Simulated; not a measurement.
# SrI2, PBEsol: a self-consistent calculation at fixed positions

Program: an electronic-structure code (development build), plane waves with its own PAW datasets. The cell is a known structure type with other elements put in, at an estimated volume. It was generated, and needn't be a real material.

## Input

Lengths are in Å, energies in eV and positions fractional. Keys for the starting density, mixing and convergence are left out.

```yaml
crystal:
  lattice:
    - [2.160926, 3.742831, 0.0]
    - [-2.160926, 3.742831, 0.0]
    - [0.0, 0.0, 7.220917]
  atoms:
    - { symbol: Sr, position: [0.0, 0.0, 0.0] }
    - { symbol: I, position: [0.33333, 0.33334, 0.25] }
    - { symbol: I, position: [0.66667, 0.66666, 0.75] }
kpoints:
  mp_grid: { grid: [5, 5, 3], shift: [0.0, 0.0, 0.0] }
magnetization:
  spin_polarized: false
scf:
  occupations: { method: fermi_dirac }
  lower_state_search: "off"
hamiltonian:
  pseudopotentials: { kind: paw }
  xc: pbesol
basis:
  ecutwfc: 420
```

## Result

- Free energy: -18361.5400 eV per cell, -6120.5133 eV per atom (its zero depends on the PAW datasets)
- Energy extrapolated to zero smearing: -18361.5400 eV per cell
- Valence electrons: 44
- k-points at the start of the run: 12
- Spin: not polarised

Electrons near each atom are the smooth valence density's integral over a sphere (radii in Å: Sr 1.40, I 1.40). The spheres may overlap, only waves up to 11 Å⁻¹ are summed, and the values aren't ionic charges.

| Atom | Electrons |
|---|---|
| Sr 1 | 8.14 |
| I 2 | 15.19 |
| I 3 | 15.19 |

Long-wave Fourier components of the smooth valence density, as the integral over the cell of the density times exp(-iG·r), in electrons:

| h k l | d, Å | Re | Im |
|---|---|---|---|
| 0 0 1 | 7.221 | 8.36 | 0.00 |
| 1 0 0 | 3.743 | -6.18 | 0.00 |
| 0 1 0 | 3.743 | -6.18 | 0.00 |
| 1 1 0 | 3.743 | -6.18 | 0.00 |
| 0 0 2 | 3.611 | -17.7 | 0.00 |
| 0 1 1 | 3.323 | -13.9 | 0.00 |
| 0 1 -1 | 3.323 | 24.2 | 0.00 |
| 1 0 1 | 3.323 | -13.9 | 0.00 |
| 1 0 -1 | 3.323 | 24.2 | 0.00 |
| 1 1 1 | 3.323 | 24.2 | 0.00 |
| 1 1 -1 | 3.323 | -13.9 | 0.00 |
| 1 0 2 | 2.599 | 12.6 | 0.00 |
| 1 0 -2 | 2.599 | 12.8 | 0.00 |
| 0 1 2 | 2.599 | 12.6 | 0.00 |

This state isn't known to be the ground state.
